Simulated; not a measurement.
# Nb2S2C, PBE0: a self-consistent calculation at fixed positions

Program: an electronic-structure code (development build), plane waves with its own PAW datasets. The cell is strained, with displaced atoms. It was generated, and needn't be a real material.

## Input

Lengths are in Å, energies in eV and positions fractional. Keys for the starting density, mixing and convergence are left out.

```yaml
crystal:
  lattice:
    - [3.244292, -0.007383, 0.042621]
    - [-1.62854, 2.783466, 0.015097]
    - [0.111436, 0.109916, 8.641328]
  atoms:
    - { symbol: Nb, position: [0.330809, 0.682177, 0.166374], spin: 1.0 }
    - { symbol: Nb, position: [0.678954, 0.332734, 0.860648], spin: 1.0 }
    - { symbol: S, position: [0.335544, 0.625462, 0.666738] }
    - { symbol: S, position: [0.602142, 0.291137, 0.322521] }
    - { symbol: C, position: [0.013482, 0.998838, 0.005951] }
kpoints:
  mp_grid: { grid: [4, 4, 1], shift: [0, 0, 0] }
magnetization:
  spin_polarized: true
scf:
  occupations: { method: fermi_dirac }
hamiltonian:
  pseudopotentials: { kind: paw }
  xc: pbe0
basis:
  ecutwfc: 420
```

## Result

The hybrid ran on the mesh above. Its free energy and density were then corrected to a 6×6×2 mesh, by adding the change that a PBE run showed between the two meshes.

- Free energy: -11168.0569 eV per cell, -2233.6114 eV per atom (its zero depends on the PAW datasets)
- Valence electrons: 42
- k-points at the start of the run: 10
- Spin: collinear
- Total spin moment of the cell: about -0.1 μB

Electrons near each atom are the smooth valence density's integral over a sphere (radii in Å: Nb 1.40, S 1.32, C 1.06). The spheres may overlap, only waves up to 11 Å⁻¹ are summed, and the values aren't ionic charges. The spin moments are the program's own, from other spheres that don't overlap.

| Atom | Electrons | Spin moment, μB |
|---|---|---|
| Nb 1 | 11.77 | -0.02 |
| Nb 2 | 11.47 | -0.03 |
| S 3 | 5.42 | -0.01 |
| S 4 | 5.81 | 0.00 |
| C 5 | 3.89 | 0.00 |

Long-wave Fourier components of the smooth valence density, as its integral over the cell times exp(-iG·r), in electrons:

| h k l | d, Å | Re | Im |
|---|---|---|---|
| 0 0 1 | 8.637 | 12.1 | -1.45 |
| 0 0 2 | 4.319 | -7.56 | 0.46 |
| 0 0 3 | 2.879 | -4.88 | 3.37 |
| 1 -1 0 | 2.808 | -6.49 | -0.24 |
| 1 0 0 | 2.795 | -6.54 | -0.62 |
| 0 1 0 | 2.779 | -5.59 | -0.32 |
| 1 0 1 | 2.688 | -5.48 | 2.06 |
| 1 -1 1 | 2.678 | 2.99 | -0.39 |
| 0 1 1 | 2.666 | 5.32 | -1.45 |
| 1 -1 -1 | 2.663 | -5.37 | -1.73 |
| 1 0 -1 | 2.632 | 5.91 | -0.12 |
| 0 1 -1 | 2.626 | -5.30 | 0.58 |
| 1 0 2 | 2.385 | -5.51 | 0.89 |
| 0 1 2 | 2.365 | 14.1 | -1.21 |

This state isn't known to be the ground state.
